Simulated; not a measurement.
# K3Au3Sb2, PBE: a self-consistent calculation at fixed positions

Program: an electronic-structure code (development build), plane waves with its own PAW datasets. The cell is a known structure type with other elements put in, at an estimated volume. It was generated, and needn't be a real material.

## Input

Lengths are in Å, energies in eV and positions fractional. Keys for the starting density, mixing and convergence are left out.

```yaml
crystal:
  lattice:
    - [3.167692, 5.486601, 0.0]
    - [-3.167692, 5.486601, 0.0]
    - [-3.167692, 1.828864, 7.109238]
  atoms:
    - { symbol: K, position: [0.5, 0.0, 0.5] }
    - { symbol: K, position: [0.0813, 0.8374, 0.2439] }
    - { symbol: K, position: [0.9187, 0.1626, 0.7561] }
    - { symbol: Au, position: [0.5, 0.5, 0.0] }
    - { symbol: Au, position: [0.0, 0.5, 0.0] }
    - { symbol: Au, position: [0.5, 0.0, 0.0] }
    - { symbol: Sb, position: [0.2471, 0.5058, 0.7413] }
    - { symbol: Sb, position: [0.7529, 0.4942, 0.2587] }
kpoints:
  mp_grid: { grid: [4, 4, 3], shift: [0.0, 0.0, 0.0] }
magnetization:
  spin_polarized: false
scf:
  occupations: { method: fermi_dirac }
  lower_state_search: "off"
hamiltonian:
  pseudopotentials: { kind: paw }
  xc: pbe
basis:
  ecutwfc: 420
```

## Result

- Free energy: -57033.8296 eV per cell, -7129.2287 eV per atom (its zero depends on the PAW datasets)
- Energy extrapolated to zero smearing: -57033.8288 eV per cell
- Valence electrons: 114
- k-points at the start of the run: 17
- Spin: not polarised

Electrons near each atom are the smooth valence density's integral over a sphere (radii in Å: K 1.40, Au 1.40, Sb 1.40). The spheres may overlap, only waves up to 11 Å⁻¹ are summed, and the values aren't ionic charges.

| Atom | Electrons |
|---|---|
| K 1 | 7.79 |
| K 2 | 7.84 |
| K 3 | 7.84 |
| Au 4 | 17.90 |
| Au 5 | 17.90 |
| Au 6 | 17.90 |
| Sb 7 | 13.32 |
| Sb 8 | 13.32 |

Long-wave Fourier components of the smooth valence density, as its integral over the cell times exp(-iG·r), in electrons:

| h k l | d, Å | Re | Im |
|---|---|---|---|
| 0 0 1 | 7.109 | 43.4 | 0.00 |
| 0 1 1 | 5.314 | -10.4 | 0.00 |
| 1 0 0 | 5.314 | -10.4 | 0.00 |
| 1 1 0 | 5.314 | -10.4 | 0.00 |
| 0 1 0 | 4.879 | -25.8 | 0.00 |
| 1 1 1 | 4.879 | -25.8 | 0.00 |
| 1 0 -1 | 4.879 | -25.8 | 0.00 |
| 0 1 2 | 3.824 | 7.66 | 0.00 |
| 1 0 1 | 3.824 | 7.66 | 0.00 |
| 1 1 -1 | 3.824 | 7.66 | 0.00 |
| 0 0 2 | 3.555 | 14.1 | 0.00 |
| 0 1 -1 | 3.368 | -25.6 | 0.00 |
| 1 0 -2 | 3.368 | -25.6 | 0.00 |
| 1 1 2 | 3.368 | -25.6 | 0.00 |

This state isn't known to be the ground state.
